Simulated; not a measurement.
# SiMg2, r2SCAN: a self-consistent calculation at fixed positions

Program: an electronic-structure code (development build), plane waves with its own PAW datasets. The cell matches entry 1010412 of the Crystallography Open Database, at 0.948 times its volume per atom.

## Input

Lengths are in Å, energies in eV and positions fractional. Keys for the starting density, mixing and convergence are left out.

```yaml
crystal:
  lattice:
    - [0.0, 3.138609, 3.138609]
    - [3.138609, 0.0, 3.138609]
    - [3.138609, 3.138609, 0.0]
  atoms:
    - { symbol: Si, position: [0.0, 0.0, 0.0] }
    - { symbol: Mg, position: [0.25, 0.25, 0.25] }
    - { symbol: Mg, position: [0.75, 0.75, 0.75] }
kpoints:
  mp_grid: { grid: [5, 5, 5], shift: [0.0, 0.0, 0.0] }
magnetization:
  spin_polarized: false
scf:
  occupations: { method: fermi_dirac }
  lower_state_search: "off"
hamiltonian:
  pseudopotentials: { kind: paw }
  xc: r2scan
basis:
  ecutwfc: 500
```

## Result

- Free energy: -4492.4350 eV per cell, -1497.4783 eV per atom (its zero depends on the PAW datasets)
- Energy extrapolated to zero smearing: -4492.4335 eV per cell
- Valence electrons: 24
- k-points at the start of the run: 10
- Spin: not polarised

Electrons near each atom are the smooth valence density's integral over a sphere (radii in Å: Si 1.40, Mg 1.40). The spheres may overlap, only waves up to 11 Å⁻¹ are summed, and the values aren't ionic charges.

| Atom | Electrons |
|---|---|
| Si 1 | 3.44 |
| Mg 2 | 9.00 |
| Mg 3 | 9.00 |

Long-wave Fourier components of the smooth valence density, as its integral over the cell times exp(-iG·r), in electrons:

| h k l | d, Å | Re | Im |
|---|---|---|---|
| 0 0 1 | 3.624 | 1.82 | 0.00 |
| 0 1 0 | 3.624 | 1.82 | 0.00 |
| 1 0 0 | 3.624 | 1.82 | 0.00 |
| 1 1 1 | 3.624 | 1.82 | 0.00 |
| 0 1 1 | 3.139 | -13.1 | 0.00 |
| 1 0 1 | 3.139 | -13.1 | 0.00 |
| 1 1 0 | 3.139 | -13.1 | 0.00 |
| 0 1 -1 | 2.219 | 12.4 | 0.00 |
| 1 0 -1 | 2.219 | 12.4 | 0.00 |
| 1 1 2 | 2.219 | 12.4 | 0.00 |
| 1 2 1 | 2.219 | 12.4 | 0.00 |
| 1 -1 0 | 2.219 | 12.4 | 0.00 |
| 2 1 1 | 2.219 | 12.4 | 0.00 |
| 0 1 2 | 1.893 | -0.18 | 0.00 |

This state isn't known to be the ground state.
